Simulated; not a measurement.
# Co2CaS2, PBE with spin-orbit coupling: a self-consistent calculation at fixed positions

Program: an electronic-structure code (development build), plane waves with its own PAW datasets. The cell is a known structure type with other elements put in, at an estimated volume. It was generated, and needn't be a real material.

## Input

Lengths are in Å, energies in eV and positions fractional. Keys for the starting density, mixing and convergence are left out.

```yaml
crystal:
  lattice:
    - [1.965569, 3.404466, 0.0]
    - [-1.965569, 3.404466, 0.0]
    - [0.0, 0.0, 6.508329]
  atoms:
    - { symbol: Co, position: [0.3333, 0.3334, 0.37649], spin: 3, spin_axis: [0.0, 0.0, 1.0] }
    - { symbol: Co, position: [0.6667, 0.6666, 0.62351], spin: 3, spin_axis: [0.0, 0.0, 1.0] }
    - { symbol: Ca, position: [0.0, 0.0, 0.0] }
    - { symbol: S, position: [0.3333, 0.3334, 0.7463] }
    - { symbol: S, position: [0.6667, 0.6666, 0.2537] }
kpoints:
  mp_grid: { grid: [5, 5, 3], shift: [0.0, 0.0, 0.0] }
magnetization:
  noncollinear: true
  spin_orbit: true
scf:
  occupations: { method: fermi_dirac, width: 0.0193 }
hamiltonian:
  pseudopotentials: { kind: paw_fr }
  xc: pbe
basis:
  ecutwfc: 420
```

## Result

- Free energy: -13877.4119 eV per cell, -2775.4824 eV per atom (its zero depends on the PAW datasets)
- Energy extrapolated to zero smearing: -13877.4092 eV per cell
- Valence electrons: 56
- k-points at the start of the run: 24
- Spin: spinor wavefunctions
- Total spin moment of the cell: about (0.0, 0.0, 4.0) μB

Electrons near each atom are the smooth valence density's integral over a sphere (radii in Å: Co 1.39, Ca 1.40, S 1.32). The spheres may overlap, only waves up to 11 Å⁻¹ are summed, and the values aren't ionic charges. The spin moments are the program's own, under a smooth weight round each atom that overlaps its neighbours', so an atom can show some of a neighbour's spin and they needn't add up to the total.

| Atom | Electrons | Spin moment (x, y, z), μB |
|---|---|---|
| Co 1 | 16.50 | 0.00, 0.00, 1.77 |
| Co 2 | 16.50 | 0.00, 0.00, 1.77 |
| Ca 3 | 8.53 | 0.00, 0.00, 0.01 |
| S 4 | 5.50 | 0.00, 0.00, 0.15 |
| S 5 | 5.50 | 0.00, 0.00, 0.15 |

Long-wave Fourier components of the smooth valence density, as its integral over the cell times exp(-iG·r), in electrons:

| h k l | d, Å | Re | Im |
|---|---|---|---|
| 0 0 1 | 6.508 | -14.2 | 0.00 |
| 1 1 0 | 3.405 | -10.3 | 0.00 |
| 1 0 0 | 3.405 | -10.3 | 0.00 |
| 0 1 0 | 3.405 | -10.3 | 0.00 |
| 0 0 2 | 3.254 | 0.50 | 0.00 |
| 1 0 1 | 3.017 | 3.93 | 0.00 |
| 1 0 -1 | 3.017 | 25.4 | 0.00 |
| 1 1 1 | 3.017 | 25.4 | 0.00 |
| 1 1 -1 | 3.017 | 3.93 | 0.00 |
| 0 1 1 | 3.017 | 3.94 | 0.00 |
| 0 1 -1 | 3.017 | 25.4 | 0.00 |
| 1 0 2 | 2.352 | 24.5 | 0.00 |
| 1 0 -2 | 2.352 | -13.0 | 0.00 |
| 1 1 2 | 2.352 | -13.0 | 0.00 |

This state isn't known to be the ground state.
